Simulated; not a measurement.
# Sn2Pt3, r2SCAN: a self-consistent calculation at fixed positions

Program: an electronic-structure code (development build), plane waves with its own PAW datasets. The cell is a known structure type with other elements put in, then strained and with its atoms displaced. It was generated, and needn't be a real material.

## Input

Lengths are in Å, energies in eV and positions fractional. Keys for the starting density, mixing and convergence are left out.

```yaml
crystal:
  lattice:
    - [1.807147, 3.353475, -0.044597]
    - [-1.820254, 3.361043, 0.012893]
    - [-1.952018, 1.079524, 8.789185]
  atoms:
    - { symbol: Sn, position: [0.70726, 0.560088, 0.156657] }
    - { symbol: Pt, position: [0.811734, 0.351517, 0.459417] }
    - { symbol: Pt, position: [0.520291, 0.950843, 0.568218] }
    - { symbol: Sn, position: [0.247638, 0.518709, 0.72897] }
    - { symbol: Pt, position: [0.988075, 0.992334, 0.007309] }
kpoints:
  mp_grid: { grid: [6, 6, 2], shift: [0.0, 0.5, 0.0] }
magnetization:
  spin_polarized: false
scf:
  occupations: { method: fermi_dirac, width: 0.0479 }
  lower_state_search: "off"
hamiltonian:
  pseudopotentials: { kind: paw }
  xc: r2scan
basis:
  ecutwfc: 500
```

## Result

- Free energy: -49686.5880 eV per cell, -9937.3176 eV per atom (its zero depends on the PAW datasets)
- Energy extrapolated to zero smearing: -49686.5799 eV per cell
- Valence electrons: 82
- k-points at the start of the run: 36
- Spin: not polarised

Electrons near each atom are the smooth valence density's integral over a sphere (radii in Å: Sn 1.40, Pt 1.40). The spheres may overlap, only waves up to 11 Å⁻¹ are summed, and the values aren't ionic charges.

| Atom | Electrons |
|---|---|
| Sn 1 | 12.46 |
| Pt 2 | 17.44 |
| Pt 3 | 17.71 |
| Sn 4 | 12.37 |
| Pt 5 | 17.11 |

Long-wave Fourier components of the smooth valence density, as its integral over the cell times exp(-iG·r), in electrons:

| h k l | d, Å | Re | Im |
|---|---|---|---|
| 0 0 1 | 8.762 | -9.35 | 4.01 |
| 0 0 2 | 4.381 | 21.2 | -17.5 |
| 1 1 0 | 3.334 | 6.22 | -10.8 |
| 1 1 1 | 3.245 | -1.75 | 1.84 |
| 0 1 1 | 3.182 | 2.72 | 11.8 |
| 1 0 0 | 3.150 | 2.24 | 12.5 |
| 1 0 -1 | 3.118 | -1.11 | -0.63 |
| 0 1 0 | 3.089 | -0.85 | -0.90 |
| 1 1 -1 | 3.002 | 30.7 | 11.5 |
| 0 0 3 | 2.921 | -4.65 | -7.60 |
| 0 1 2 | 2.901 | 31.5 | -9.75 |
| 1 0 1 | 2.830 | 30.3 | -8.54 |
| 1 1 2 | 2.817 | 5.73 | -2.23 |
| 1 0 -2 | 2.764 | 6.24 | 3.93 |

This state isn't known to be the ground state.
